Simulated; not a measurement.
# K8Cu8O8, PBE: a self-consistent calculation at fixed positions

Program: an electronic-structure code (development build), plane waves with its own PAW datasets. The cell is strained, with displaced atoms. It was generated, and needn't be a real material.

## Input

Lengths are in Å, energies in eV and positions fractional. Keys for the starting density, mixing and convergence are left out.

```yaml
crystal:
  lattice:
    - [-4.836052, 4.799142, 8.547787]
    - [4.63567, -4.683794, 2.668376]
    - [4.598374, 4.704172, 2.767503]
  atoms:
    - { symbol: K, position: [0.278961, 0.460841, 0.184276] }
    - { symbol: K, position: [0.780758, 0.959996, 0.181026] }
    - { symbol: K, position: [0.128649, 0.314387, 0.808744] }
    - { symbol: K, position: [0.630425, 0.825232, 0.81275] }
    - { symbol: K, position: [0.47201, 0.282266, 0.81367] }
    - { symbol: K, position: [0.961905, 0.778028, 0.814388] }
    - { symbol: K, position: [0.130309, 0.944163, 0.186146] }
    - { symbol: K, position: [0.622649, 0.435639, 0.184558] }
    - { symbol: Cu, position: [0.437822, 0.935563, 0.214856], spin: 1.0 }
    - { symbol: Cu, position: [0.94202, 0.445388, 0.223272], spin: 1.0 }
    - { symbol: Cu, position: [0.440658, 0.658884, 0.510014], spin: 1.0 }
    - { symbol: Cu, position: [0.939217, 0.162378, 0.493139], spin: 1.0 }
    - { symbol: Cu, position: [0.29919, 0.796519, 0.785006], spin: 1.0 }
    - { symbol: Cu, position: [0.806904, 0.304925, 0.780179], spin: 1.0 }
    - { symbol: Cu, position: [0.307134, 0.08521, 0.49647], spin: 1.0 }
    - { symbol: Cu, position: [0.80327, 0.579567, 0.501912], spin: 1.0 }
    - { symbol: O, position: [0.226308, 0.00479, 0.775049] }
    - { symbol: O, position: [0.722738, 0.493062, 0.774126] }
    - { symbol: O, position: [0.394479, 0.164948, 0.222686] }
    - { symbol: O, position: [0.886985, 0.664263, 0.223658] }
    - { symbol: O, position: [0.00607, 0.226138, 0.218545] }
    - { symbol: O, position: [0.504221, 0.727712, 0.217478] }
    - { symbol: O, position: [0.389612, 0.608671, 0.784613] }
    - { symbol: O, position: [0.881083, 0.106338, 0.778698] }
kpoints:
  mp_grid: { grid: [2, 3, 3], shift: [0.5, 0.5, 0.0] }
magnetization:
  spin_polarized: true
scf:
  occupations: { method: fermi_dirac, width: 0.0158 }
hamiltonian:
  pseudopotentials: { kind: paw }
  xc: pbe
basis:
  ecutwfc: 420
```

## Result

- Free energy: -69846.6791 eV per cell, -2910.2783 eV per atom (its zero depends on the PAW datasets)
- Energy extrapolated to zero smearing: -69846.6791 eV per cell
- Valence electrons: 272
- k-points at the start of the run: 9
- Spin: collinear, with every site's spin moment under 0.01 μB

Electrons near each atom are the smooth valence density's integral over a sphere (radii in Å: K 1.40, Cu 1.40, O 0.95). The spheres may overlap, only waves up to 11 Å⁻¹ are summed, and the values aren't ionic charges.

| Atom | Electrons |
|---|---|
| K 1 | 7.86 |
| K 2 | 7.87 |
| K 3 | 7.85 |
| K 4 | 7.86 |
| K 5 | 7.86 |
| K 6 | 7.86 |
| K 7 | 7.84 |
| K 8 | 7.85 |
| Cu 9 | 19.14 |
| Cu 10 | 19.06 |
| Cu 11 | 18.95 |
| Cu 12 | 19.06 |
| Cu 13 | 18.94 |
| Cu 14 | 19.17 |
| Cu 15 | 19.12 |
| Cu 16 | 19.16 |
| O 17 | 5.63 |
| O 18 | 5.67 |
| O 19 | 5.67 |
| O 20 | 5.65 |
| O 21 | 5.65 |
| O 22 | 5.63 |
| O 23 | 5.64 |
| O 24 | 5.64 |

Long-wave Fourier components of the smooth valence density, as the integral over the cell of the density times exp(-iG·r), in electrons:

| h k l | d, Å | Re | Im |
|---|---|---|---|
| 1 0 0 | 9.766 | -0.21 | 0.21 |
| 1 0 1 | 6.708 | -1.85 | -2.02 |
| 1 -1 0 | 6.642 | -26.9 | 0.12 |
| 0 1 0 | 6.617 | -1.44 | -0.33 |
| 0 0 1 | 6.593 | -24.5 | 0.40 |
| 0 1 1 | 5.357 | 0.76 | 0.25 |
| 2 0 0 | 4.883 | -0.40 | 90.0 |
| 2 0 1 | 4.856 | 5.79 | -88.3 |
| 2 -1 0 | 4.796 | -0.65 | 0.49 |
| 1 1 0 | 4.769 | 5.93 | -85.5 |
| 1 1 1 | 4.729 | -0.64 | 86.7 |
| 1 -1 1 | 4.693 | -17.2 | 0.45 |
| 1 -1 -1 | 4.665 | -14.1 | 1.43 |
| 2 -1 1 | 4.267 | 3.69 | 0.81 |

This state isn't known to be the ground state.
